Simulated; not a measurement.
# IrMg3, r2SCAN0: a self-consistent calculation at fixed positions

Program: an electronic-structure code (development build), plane waves with its own PAW datasets. The cell is a known structure type with other elements put in, at an estimated volume. It was generated, and needn't be a real material.

## Input

Lengths are in Å, energies in eV and positions fractional. Keys for the starting density, mixing and convergence are left out.

```yaml
crystal:
  lattice:
    - [0.0, 4.40516729, 0.0]
    - [4.40516729, 0.0, 0.0]
    - [2.20258365, 2.20258365, -4.26797336]
  atoms:
    - { symbol: Ir, position: [0.0, 0.0, 0.0], spin: 1.0 }
    - { symbol: Mg, position: [0.5, 0.5, 0.0], spin: 0.0 }
    - { symbol: Mg, position: [0.25, 0.75, 0.5], spin: 0.0 }
    - { symbol: Mg, position: [0.75, 0.25, 0.5], spin: 0.0 }
kpoints:
  mp_grid: { grid: [5, 5, 4], shift: [0, 0, 0] }
magnetization:
  spin_polarized: true
scf:
  occupations: { method: fermi_dirac, width: 0.0195 }
hamiltonian:
  pseudopotentials: { kind: paw }
  xc: r2scan0
basis:
  ecutwfc: 500
```

## Result

- Free energy: -17723.7712 eV per cell, -4430.9428 eV per atom (its zero depends on the PAW datasets)
- Energy extrapolated to zero smearing: -17723.7712 eV per cell
- Valence electrons: 47
- k-points at the start of the run: 33
- Spin: collinear
- Total spin moment of the cell: about 0.1 μB

Electrons near each atom are the smooth valence density's integral over a sphere (radii in Å: Ir 1.40, Mg 1.40). The spheres may overlap, only waves up to 11 Å⁻¹ are summed, and the values aren't ionic charges. The spin moments are the program's own, from other spheres that don't overlap.

| Atom | Electrons | Spin moment, μB |
|---|---|---|
| Ir 1 | 15.75 | 0.05 |
| Mg 2 | 8.83 | 0.01 |
| Mg 3 | 8.87 | 0.01 |
| Mg 4 | 8.87 | 0.01 |

Long-wave Fourier components of the smooth valence density, as the integral over the cell of the density times exp(-iG·r), in electrons:

| h k l | d, Å | Re | Im |
|---|---|---|---|
| 0 0 1 | 4.268 | 4.97 | 0.00 |
| 0 1 0 | 3.915 | 4.58 | 0.00 |
| 0 1 1 | 3.915 | 4.59 | 0.00 |
| 1 0 0 | 3.915 | 4.58 | 0.00 |
| 1 0 1 | 3.915 | 4.59 | 0.00 |
| 1 1 1 | 3.115 | 3.08 | 0.00 |
| 1 -1 0 | 3.115 | 3.11 | 0.00 |
| 1 1 0 | 2.516 | 27.5 | 0.00 |
| 1 1 2 | 2.516 | 27.6 | 0.00 |
| 1 -1 1 | 2.516 | 27.5 | 0.00 |
| 1 -1 -1 | 2.516 | 27.5 | 0.00 |
| 0 1 2 | 2.390 | 1.11 | 0.00 |
| 0 1 -1 | 2.390 | 1.11 | 0.00 |
| 1 0 2 | 2.390 | 1.11 | 0.00 |

This state isn't known to be the ground state.
